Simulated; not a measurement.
# Pd3Tl3Nd3, r2SCAN: a self-consistent calculation at fixed positions

Program: an electronic-structure code (development build), plane waves with its own PAW datasets. The cell matches entry 1523609 of the Crystallography Open Database, at 0.976 times its volume per atom.

## Input

Lengths are in Å, energies in eV and positions fractional. Keys for the starting density, mixing and convergence are left out.

```yaml
crystal:
  lattice:
    - [3.874159, 6.71024, 0.0]
    - [-3.874159, 6.71024, 0.0]
    - [0.0, 0.0, 3.871184]
  atoms:
    - { symbol: Pd, position: [0.0, 0.0, 0.5] }
    - { symbol: Tl, position: [0.245, 0.755, 0.0] }
    - { symbol: Tl, position: [0.755, 0.0, 0.0] }
    - { symbol: Tl, position: [0.0, 0.245, 0.0] }
    - { symbol: Nd, position: [0.585, 0.415, 0.5] }
    - { symbol: Nd, position: [0.415, 0.0, 0.5] }
    - { symbol: Nd, position: [0.0, 0.585, 0.5] }
    - { symbol: Pd, position: [0.3333, 0.3334, 0.0] }
    - { symbol: Pd, position: [0.6667, 0.6666, 0.0] }
kpoints:
  mp_grid: { grid: [3, 3, 5], shift: [0.0, 0.0, 0.5] }
magnetization:
  spin_polarized: false
scf:
  occupations: { method: fermi_dirac }
  lower_state_search: standard
hamiltonian:
  pseudopotentials: { kind: paw }
  xc: r2scan
basis:
  ecutwfc: 500
```

## Result

- Free energy: -77366.3050 eV per cell, -8596.2561 eV per atom (its zero depends on the PAW datasets)
- Energy extrapolated to zero smearing: -77365.7577 eV per cell
- Valence electrons: 135
- k-points at the start of the run: 23 (the crystal's symmetry wasn't imposed)
- Spin: not polarised

Electrons near each atom are the smooth valence density's integral over a sphere (radii in Å: Pd 1.40, Tl 1.40, Nd 1.40). The spheres may overlap, only waves up to 11 Å⁻¹ are summed, and the values aren't ionic charges.

| Atom | Electrons |
|---|---|
| Pd 1 | 17.53 |
| Tl 2 | 11.50 |
| Tl 3 | 11.50 |
| Tl 4 | 11.50 |
| Nd 5 | 11.54 |
| Nd 6 | 11.53 |
| Nd 7 | 11.54 |
| Pd 8 | 17.39 |
| Pd 9 | 17.39 |

Long-wave Fourier components of the smooth valence density, as its integral over the cell times exp(-iG·r), in electrons:

| h k l | d, Å | Re | Im |
|---|---|---|---|
| 0 1 0 | 6.710 | 3.53 | 0.00 |
| 1 0 0 | 6.710 | 3.55 | 0.00 |
| 1 1 0 | 6.710 | 3.55 | 0.00 |
| 1 -1 0 | 3.874 | 22.6 | 0.77 |
| 2 1 0 | 3.874 | 22.6 | -0.77 |
| 1 2 0 | 3.874 | 22.6 | 0.77 |
| 0 0 1 | 3.871 | 14.4 | 0.00 |
| 0 2 0 | 3.355 | 6.85 | 0.00 |
| 2 0 0 | 3.355 | 6.82 | 0.00 |
| 2 2 0 | 3.355 | 6.82 | 0.00 |
| 0 1 1 | 3.353 | -11.9 | 0.00 |
| 0 1 -1 | 3.353 | -11.9 | 0.00 |
| 1 0 1 | 3.353 | -11.9 | 0.00 |
| 1 0 -1 | 3.353 | -11.9 | 0.00 |

This state isn't known to be the ground state.
